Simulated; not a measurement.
# Ni4Sn2V2, PBE: a self-consistent calculation at fixed positions

Program: an electronic-structure code (development build), plane waves with its own PAW datasets. The cell is strained, with displaced atoms. It was generated, and needn't be a real material.

## Input

Lengths are in Å, energies in eV and positions fractional. Keys for the starting density, mixing and convergence are left out.

```yaml
crystal:
  lattice:
    - [-3.113834, 0.005342, 3.118768]
    - [3.066721, -0.061325, 3.071655]
    - [-0.066667, 6.109096, -0.055984]
  atoms:
    - { symbol: Ni, position: [0.011301, 0.508198, 0.231404] }
    - { symbol: Ni, position: [0.520576, 0.965829, 0.759168] }
    - { symbol: Ni, position: [0.015423, 0.500216, 0.743795] }
    - { symbol: Ni, position: [0.409322, 0.968321, 0.272009] }
    - { symbol: Sn, position: [0.991884, 0.062492, 0.007104] }
    - { symbol: Sn, position: [0.468331, 0.464519, 0.498342] }
    - { symbol: V, position: [0.076402, 0.015638, 0.521988] }
    - { symbol: V, position: [0.532867, 0.457746, 0.996271] }
kpoints:
  mp_grid: { grid: [4, 4, 3], shift: [0.0, 0.5, 0.5] }
magnetization:
  spin_polarized: false
scf:
  occupations: { method: fermi_dirac }
  lower_state_search: "off"
hamiltonian:
  pseudopotentials: { kind: paw }
  xc: pbe
basis:
  ecutwfc: 420
```

## Result

- Free energy: -41231.4546 eV per cell, -5153.9318 eV per atom (its zero depends on the PAW datasets)
- Energy extrapolated to zero smearing: -41231.3151 eV per cell
- Valence electrons: 126
- k-points at the start of the run: 24
- Spin: not polarised

Electrons near each atom are the smooth valence density's integral over a sphere (radii in Å: Ni 1.38, Sn 1.40, V 1.40). The spheres may overlap, only waves up to 11 Å⁻¹ are summed, and the values aren't ionic charges.

| Atom | Electrons |
|---|---|
| Ni 1 | 17.82 |
| Ni 2 | 17.78 |
| Ni 3 | 17.79 |
| Ni 4 | 17.98 |
| Sn 5 | 12.59 |
| Sn 6 | 12.58 |
| V 7 | 12.42 |
| V 8 | 12.10 |

Long-wave Fourier components of the smooth valence density, as the integral over the cell of the density times exp(-iG·r), in electrons:

| h k l | d, Å | Re | Im |
|---|---|---|---|
| 0 0 1 | 6.107 | 0.06 | 1.43 |
| 1 0 0 | 4.407 | 1.77 | -13.3 |
| 0 1 0 | 4.339 | -0.90 | -2.84 |
| 0 1 -1 | 3.586 | -3.24 | -3.95 |
| 1 0 1 | 3.578 | -5.61 | 8.06 |
| 1 0 -1 | 3.570 | 12.0 | 11.4 |
| 0 1 1 | 3.491 | -2.30 | -2.40 |
| 1 1 0 | 3.095 | -20.2 | -11.4 |
| 1 -1 0 | 3.090 | -22.2 | -2.47 |
| 0 0 2 | 3.054 | -20.9 | -1.42 |
| 1 -1 1 | 2.781 | -10.6 | 4.23 |
| 1 1 -1 | 2.781 | 8.28 | 3.58 |
| 1 1 1 | 2.740 | -5.95 | -2.70 |
| 1 -1 -1 | 2.733 | 8.39 | 3.12 |

This state isn't known to be the ground state. Spin polarisation was switched off, and a magnetic state may lie much lower.
